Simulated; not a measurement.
# Ho3LaBi2, PBE: a self-consistent calculation at fixed positions

Program: an electronic-structure code (development build), plane waves with its own PAW datasets. The cell is a known structure type with other elements put in, then strained and with its atoms displaced. It was generated, and needn't be a real material.

## Input

Lengths are in Å, energies in eV and positions fractional. Keys for the starting density, mixing and convergence are left out.

```yaml
crystal:
  lattice:
    - [5.085605, 0.022091, -0.042036]
    - [-2.523671, 4.485525, 0.123965]
    - [-0.067449, 0.19074, 8.232314]
  atoms:
    - { symbol: Ho, position: [0.32263, 0.656026, 0.640398] }
    - { symbol: Ho, position: [0.692595, 0.347069, 0.362395] }
    - { symbol: Ho, position: [0.996567, 0.002099, 0.498304] }
    - { symbol: La, position: [0.974077, 0.983241, 0.001379] }
    - { symbol: Bi, position: [0.325148, 0.649895, 0.255912] }
    - { symbol: Bi, position: [0.673307, 0.338441, 0.743119] }
kpoints:
  mp_grid: { grid: [4, 4, 3], shift: [0.0, 0.0, 0.5] }
magnetization:
  spin_polarized: false
scf:
  occupations: { method: fermi_dirac }
  lower_state_search: "off"
hamiltonian:
  pseudopotentials: { kind: paw }
  xc: pbe
basis:
  ecutwfc: 420
```

## Result

- Free energy: -64997.2135 eV per cell, -10832.8689 eV per atom (its zero depends on the PAW datasets)
- Energy extrapolated to zero smearing: -64996.2535 eV per cell
- Valence electrons: 104
- k-points at the start of the run: 26
- Spin: not polarised

Electrons near each atom are the smooth valence density's integral over a sphere (radii in Å: Ho 1.40, La 1.40, Bi 1.40). The spheres may overlap, only waves up to 11 Å⁻¹ are summed, and the values aren't ionic charges.

| Atom | Electrons |
|---|---|
| Ho 1 | 19.11 |
| Ho 2 | 19.13 |
| Ho 3 | 19.10 |
| La 4 | 8.11 |
| Bi 5 | 13.02 |
| Bi 6 | 13.02 |

Long-wave Fourier components of the smooth valence density, as its integral over the cell times exp(-iG·r), in electrons:

| h k l | d, Å | Re | Im |
|---|---|---|---|
| 0 0 1 | 8.225 | -36.4 | -0.08 |
| 0 1 0 | 4.493 | -7.97 | 0.21 |
| 1 0 0 | 4.443 | -0.16 | 2.03 |
| 1 -1 0 | 4.408 | -5.15 | 1.98 |
| 0 0 2 | 4.112 | -4.17 | 0.22 |
| 0 1 1 | 4.022 | -1.20 | 1.48 |
| 1 -1 -1 | 3.947 | 3.98 | -0.32 |
| 1 0 1 | 3.922 | 2.57 | -1.50 |
| 1 0 -1 | 3.896 | -6.10 | 1.40 |
| 0 1 -1 | 3.869 | 5.06 | 0.45 |
| 1 -1 1 | 3.827 | -1.82 | -0.51 |
| 0 1 2 | 3.106 | 51.4 | 0.12 |
| 1 -1 -2 | 3.064 | 6.24 | 0.59 |
| 1 0 2 | 3.030 | 3.20 | 2.77 |

This state isn't known to be the ground state.
